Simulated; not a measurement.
# As2CaZn2, PBE: a self-consistent calculation at fixed positions

Program: an electronic-structure code (development build), plane waves with its own PAW datasets. The cell matches entry 7221219 of the Crystallography Open Database, at 1.043 times its volume per atom.

## Input

Lengths are in Å, energies in eV and positions fractional. Keys for the starting density, mixing and convergence are left out.

```yaml
crystal:
  lattice:
    - [4.22117, 0.0, 0.0]
    - [-2.110585, 3.655642, 0.0]
    - [0.0, 0.0, 7.109659]
  atoms:
    - { symbol: As, position: [0.3333, 0.6667, 0.2583] }
    - { symbol: As, position: [0.6667, 0.3333, 0.7417] }
    - { symbol: Ca, position: [0.0, 0.0, 0.0] }
    - { symbol: Zn, position: [0.3333, 0.6667, 0.6303] }
    - { symbol: Zn, position: [0.6667, 0.3333, 0.3697] }
kpoints:
  mp_grid: { grid: [5, 5, 3], shift: [0.0, 0.0, 0.0] }
magnetization:
  spin_polarized: false
scf:
  occupations: { method: gaussian, width: 0.1765 }
  lower_state_search: "off"
hamiltonian:
  pseudopotentials: { kind: paw }
  xc: pbe
basis:
  ecutwfc: 420
```

## Result

- Free energy: -18170.4352 eV per cell, -3634.0870 eV per atom (its zero depends on the PAW datasets)
- Energy extrapolated to zero smearing: -18170.4340 eV per cell
- Valence electrons: 64
- k-points at the start of the run: 24
- Spin: not polarised

Electrons near each atom are the smooth valence density's integral over a sphere (radii in Å: As 1.40, Ca 1.40, Zn 1.40). The spheres may overlap, only waves up to 11 Å⁻¹ are summed, and the values aren't ionic charges.

| Atom | Electrons |
|---|---|
| As 1 | 14.22 |
| As 2 | 14.22 |
| Ca 3 | 8.40 |
| Zn 4 | 11.24 |
| Zn 5 | 11.24 |

Long-wave Fourier components of the smooth valence density, as its integral over the cell times exp(-iG·r), in electrons:

| h k l | d, Å | Re | Im |
|---|---|---|---|
| 0 0 1 | 7.110 | -7.91 | 0.00 |
| 0 1 0 | 3.656 | -14.2 | 0.00 |
| 1 0 0 | 3.656 | -14.2 | 0.00 |
| 1 -1 0 | 3.656 | -14.2 | 0.00 |
| 0 0 2 | 3.555 | -17.1 | 0.00 |
| 0 1 1 | 3.251 | 19.8 | 0.00 |
| 0 1 -1 | 3.251 | 5.17 | 0.00 |
| 1 0 1 | 3.251 | 5.17 | 0.00 |
| 1 0 -1 | 3.251 | 19.8 | 0.00 |
| 1 -1 1 | 3.251 | 19.8 | 0.00 |
| 1 -1 -1 | 3.251 | 5.18 | 0.00 |
| 0 1 2 | 2.549 | 25.8 | 0.00 |
| 0 1 -2 | 2.549 | 2.63 | 0.00 |
| 1 0 2 | 2.549 | 2.63 | 0.00 |

This state isn't known to be the ground state.
